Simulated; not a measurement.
# ErAs, a composed functional: a self-consistent calculation at fixed positions

Program: an electronic-structure code (development build), plane waves with its own PAW datasets. The cell is strained, with displaced atoms. It was generated, and needn't be a real material.

## Input

Lengths are in Å, energies in eV and positions fractional. Keys for the starting density, mixing and convergence are left out.

```yaml
crystal:
  lattice:
    - [0.007531, 2.947248, 2.956222]
    - [2.935685, 0.014101, 2.949653]
    - [2.933966, 2.93896, 0.015819]
  atoms:
    - { symbol: Er, position: [0.002826, 0.992676, 0.987233] }
    - { symbol: As, position: [0.499175, 0.482894, 0.507785] }
kpoints:
  mp_grid: { grid: [5, 5, 5], shift: [0.5, 0.0, 0.5] }
magnetization:
  spin_polarized: false
scf:
  occupations: { method: fermi_dirac }
  lower_state_search: "off"
hamiltonian:
  pseudopotentials: { kind: paw }
  xc: { exchange: { rpw86: 0.7, slater: 0.3 }, correlation: lda }
basis:
  ecutwfc: 420
```

## Result

- Free energy: -17003.8289 eV per cell, -8501.9144 eV per atom (its zero depends on the PAW datasets)
- Energy extrapolated to zero smearing: -17003.5597 eV per cell
- Valence electrons: 37
- k-points at the start of the run: 63
- Spin: not polarised

Electrons near each atom are the smooth valence density's integral over a sphere (radii in Å: Er 1.40, As 1.40). The spheres may overlap, only waves up to 11 Å⁻¹ are summed, and the values aren't ionic charges.

| Atom | Electrons |
|---|---|
| Er 1 | 19.99 |
| As 2 | 14.22 |

Long-wave Fourier components of the smooth valence density, as its integral over the cell times exp(-iG·r), in electrons:

| h k l | d, Å | Re | Im |
|---|---|---|---|
| 1 1 1 | 3.406 | 4.60 | 1.00 |
| 1 0 0 | 3.394 | 4.66 | -0.34 |
| 0 1 0 | 3.385 | 4.70 | -0.46 |
| 0 0 1 | 3.382 | 4.62 | 1.79 |
| 1 1 0 | 2.945 | 24.3 | 1.54 |
| 1 0 1 | 2.936 | 24.3 | 0.45 |
| 0 1 1 | 2.931 | 24.2 | 2.38 |
| 2 1 1 | 2.087 | 18.1 | 1.49 |
| 1 2 1 | 2.081 | 17.9 | 2.91 |
| 1 1 2 | 2.076 | 17.9 | 2.11 |
| 1 0 -1 | 2.074 | 18.0 | -0.64 |
| 1 -1 0 | 2.072 | 18.0 | -1.43 |
| 0 1 -1 | 2.071 | 17.9 | 0.79 |
| 2 2 1 | 1.780 | 2.63 | 0.12 |

This state isn't known to be the ground state.
